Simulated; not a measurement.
# Se4In4, a composed functional: a self-consistent calculation at fixed positions

Program: an electronic-structure code (development build), plane waves with its own PAW datasets. The cell is a slab in vacuum. It was generated, and needn't be a real material.

## Input

Lengths are in Å, energies in eV and positions fractional. Keys for the starting density, mixing and convergence are left out.

```yaml
crystal:
  lattice:
    - [4.030341, 0.0, 0.0]
    - [-2.024226, 8.452263, 0.0]
    - [0.0, 0.0, 15.542831]
  atoms:
    - { symbol: Se, position: [0.744086, 0.863775, 0.046323] }
    - { symbol: Se, position: [0.176522, 0.801864, 0.275748] }
    - { symbol: In, position: [0.314621, 0.975532, 0.130796] }
    - { symbol: In, position: [0.688142, 0.884912, 0.363397] }
    - { symbol: Se, position: [0.968063, 0.45984, 0.093056] }
    - { symbol: Se, position: [0.581346, 0.429589, 0.310445] }
    - { symbol: In, position: [0.413244, 0.285155, 0.170327] }
    - { symbol: In, position: [0.903517, 0.23049, 0.388272] }
kpoints:
  mp_grid: { grid: [5, 2, 1], shift: [0.0, 0.0, 0.0] }
magnetization:
  spin_polarized: false
scf:
  occupations: { method: fermi_dirac }
  lower_state_search: "off"
hamiltonian:
  pseudopotentials: { kind: paw }
  xc: { exchange: r2scan, correlation: pbe }
basis:
  ecutwfc: 500
```

## Result

- Free energy: -44357.1040 eV per cell, -5544.6380 eV per atom (its zero depends on the PAW datasets)
- Energy extrapolated to zero smearing: -44357.0126 eV per cell
- Valence electrons: 116
- k-points at the start of the run: 6
- Spin: not polarised

Electrons near each atom are the smooth valence density's integral over a sphere (radii in Å: Se 1.40, In 1.40). The spheres may overlap, only waves up to 11 Å⁻¹ are summed, and the values aren't ionic charges.

| Atom | Electrons |
|---|---|
| Se 1 | 14.96 |
| Se 2 | 15.11 |
| In 3 | 11.47 |
| In 4 | 11.44 |
| Se 5 | 14.82 |
| Se 6 | 14.99 |
| In 7 | 11.45 |
| In 8 | 11.28 |

Long-wave Fourier components of the smooth valence density, as its integral over the cell times exp(-iG·r), in electrons:

| h k l | d, Å | Re | Im |
|---|---|---|---|
| 0 0 1 | 15.543 | 16.8 | -81.4 |
| 0 1 0 | 8.452 | 5.83 | 1.84 |
| 0 0 2 | 7.771 | -13.6 | -5.38 |
| 0 1 1 | 7.425 | 0.23 | 6.71 |
| 0 1 -1 | 7.425 | 2.40 | 7.91 |
| 0 1 2 | 5.721 | 5.89 | 2.83 |
| 0 1 -2 | 5.721 | 8.19 | 1.15 |
| 0 0 3 | 5.181 | 21.1 | -26.7 |
| 0 1 3 | 4.417 | -7.26 | 9.97 |
| 0 1 -3 | 4.417 | 7.95 | 23.0 |
| 0 2 0 | 4.226 | 0.12 | 51.0 |
| 0 2 1 | 4.078 | 49.2 | 14.5 |
| 0 2 -1 | 4.078 | -20.7 | 9.29 |
| 1 -1 0 | 3.921 | -4.68 | -7.54 |

This state isn't known to be the ground state.
